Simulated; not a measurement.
# Rh5B4La2, r2SCAN: a self-consistent calculation at fixed positions

Program: an electronic-structure code (development build), plane waves with its own PAW datasets. The cell is strained, with displaced atoms. It was generated, and needn't be a real material.

## Input

Lengths are in Å, energies in eV and positions fractional. Keys for the starting density, mixing and convergence are left out.

```yaml
crystal:
  lattice:
    - [-5.877606, 0.104869, 0.020994]
    - [2.917214, -0.054541, 5.690824]
    - [2.844069, 4.907589, -0.012347]
  atoms:
    - { symbol: Rh, position: [0.25761, 0.503315, 0.488574] }
    - { symbol: Rh, position: [0.737588, 0.500815, 0.491023] }
    - { symbol: B, position: [0.476437, 0.259441, 0.666326] }
    - { symbol: B, position: [0.795799, 0.261826, 0.329617] }
    - { symbol: B, position: [0.536498, 0.754815, 0.325619] }
    - { symbol: B, position: [0.194116, 0.733775, 0.672355] }
    - { symbol: La, position: [0.154958, 0.283878, 0.006762] }
    - { symbol: La, position: [0.852145, 0.723666, 0.987728] }
    - { symbol: Rh, position: [0.994295, 0.998977, 0.504856] }
    - { symbol: Rh, position: [0.515609, 0.008145, 0.521776] }
    - { symbol: Rh, position: [0.503897, 0.999716, 0.98795] }
kpoints:
  mp_grid: { grid: [4, 3, 4], shift: [0.5, 0.0, 0.5] }
magnetization:
  spin_polarized: false
scf:
  occupations: { method: fermi_dirac, width: 0.0284 }
  lower_state_search: "off"
hamiltonian:
  pseudopotentials: { kind: paw }
  xc: r2scan
basis:
  ecutwfc: 500
```

## Result

- Free energy: -45239.3082 eV per cell, -4112.6644 eV per atom (its zero depends on the PAW datasets)
- Energy extrapolated to zero smearing: -45239.3035 eV per cell
- Valence electrons: 119
- k-points at the start of the run: 24
- Spin: not polarised

Electrons near each atom are the smooth valence density's integral over a sphere (radii in Å: Rh 1.40, B 1.15, La 1.40). The spheres may overlap, only waves up to 11 Å⁻¹ are summed, and the values aren't ionic charges.

| Atom | Electrons |
|---|---|
| Rh 1 | 16.58 |
| Rh 2 | 16.66 |
| B 3 | 2.96 |
| B 4 | 2.80 |
| B 5 | 2.90 |
| B 6 | 2.80 |
| La 7 | 8.22 |
| La 8 | 8.22 |
| Rh 9 | 16.44 |
| Rh 10 | 16.55 |
| Rh 11 | 16.52 |

Long-wave Fourier components of the smooth valence density, as its integral over the cell times exp(-iG·r), in electrons:

| h k l | d, Å | Re | Im |
|---|---|---|---|
| 0 1 0 | 5.701 | 11.4 | -0.18 |
| 0 0 1 | 4.957 | -32.3 | 1.86 |
| 1 0 0 | 4.695 | -10.5 | 2.23 |
| 1 -1 0 | 4.674 | -6.19 | 1.43 |
| 1 0 -1 | 4.570 | -6.15 | 0.32 |
| 1 -1 -1 | 4.548 | -9.74 | 1.85 |
| 0 1 -1 | 3.743 | 11.3 | -4.06 |
| 0 1 1 | 3.739 | 10.2 | 4.85 |
| 1 1 0 | 3.064 | -14.6 | 2.87 |
| 1 -2 0 | 3.047 | -16.3 | 0.43 |
| 1 1 -1 | 3.030 | -17.1 | 0.38 |
| 1 -2 -1 | 3.010 | -14.7 | 2.00 |
| 2 -1 -1 | 2.937 | -18.8 | -2.11 |
| 0 2 0 | 2.851 | 39.4 | -0.93 |

This state isn't known to be the ground state.
